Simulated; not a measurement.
# Se3Pd3Tl3, PBE0: a self-consistent calculation at fixed positions

Program: an electronic-structure code (development build), plane waves with its own PAW datasets. The cell is a known structure type with other elements put in, then strained and with its atoms displaced. It was generated, and needn't be a real material.

## Input

Lengths are in Å, energies in eV and positions fractional. Keys for the starting density, mixing and convergence are left out.

```yaml
crystal:
  lattice:
    - [7.753083, 0.029874, -0.046608]
    - [-3.85067, 6.538738, -0.060183]
    - [-0.02384, -0.049309, 3.784192]
  atoms:
    - { symbol: Se, position: [0.597758, 0.003521, 0.576023] }
    - { symbol: Se, position: [0.39398, 0.407309, 0.485208] }
    - { symbol: Se, position: [0.996291, 0.578502, 0.535123] }
    - { symbol: Pd, position: [0.985923, 0.977627, 0.546299] }
    - { symbol: Tl, position: [0.25279, 0.999364, 0.989433] }
    - { symbol: Tl, position: [0.749561, 0.724197, 0.977986] }
    - { symbol: Tl, position: [0.996483, 0.219168, 0.032517] }
    - { symbol: Pd, position: [0.31647, 0.672399, 0.971491] }
    - { symbol: Pd, position: [0.661347, 0.322373, 0.950318] }
kpoints:
  mp_grid: { grid: [2, 2, 3], shift: [0, 0, 0] }
magnetization:
  spin_polarized: false
scf:
  occupations: { method: gaussian, width: 0.0139 }
hamiltonian:
  pseudopotentials: { kind: paw }
  xc: pbe0
basis:
  ecutwfc: 420
```

## Result

The hybrid ran on the mesh above. Its free energy and density were then corrected to a 3×3×5 mesh, by adding the change that a PBE run showed between the two meshes.

- Free energy: -71668.9679 eV per cell, -7963.2187 eV per atom (its zero depends on the PAW datasets)
- Valence electrons: 141
- k-points at the start of the run: 8
- Spin: not polarised

Electrons near each atom are the smooth valence density's integral over a sphere (radii in Å: Se 1.40, Pd 1.40, Tl 1.40). The spheres may overlap, only waves up to 11 Å⁻¹ are summed, and the values aren't ionic charges.

| Atom | Electrons |
|---|---|
| Se 1 | 14.82 |
| Se 2 | 14.77 |
| Se 3 | 14.79 |
| Pd 4 | 17.57 |
| Tl 5 | 11.34 |
| Tl 6 | 11.35 |
| Tl 7 | 11.33 |
| Pd 8 | 17.10 |
| Pd 9 | 17.16 |

Long-wave Fourier components of the smooth valence density, as its integral over the cell times exp(-iG·r), in electrons:

| h k l | d, Å | Re | Im |
|---|---|---|---|
| 1 0 0 | 6.694 | 3.10 | 0.35 |
| 1 -1 0 | 6.650 | -0.04 | -1.62 |
| 0 1 0 | 6.552 | 2.34 | 0.70 |
| 2 -1 0 | 3.876 | 19.5 | -5.33 |
| 1 1 0 | 3.818 | 16.7 | 11.9 |
| 1 -2 0 | 3.793 | 14.8 | 7.95 |
| 0 0 1 | 3.783 | 3.20 | 17.8 |
| 2 0 0 | 3.347 | 8.91 | 1.72 |
| 1 0 -1 | 3.327 | -4.04 | 0.65 |
| 2 -2 0 | 3.325 | 18.2 | -0.58 |
| 0 1 -1 | 3.313 | -2.64 | -4.97 |
| 1 -1 1 | 3.292 | -8.34 | -9.00 |
| 1 -1 -1 | 3.285 | -12.8 | 4.29 |
| 0 2 0 | 3.276 | 13.0 | -1.70 |

This state isn't known to be the ground state.
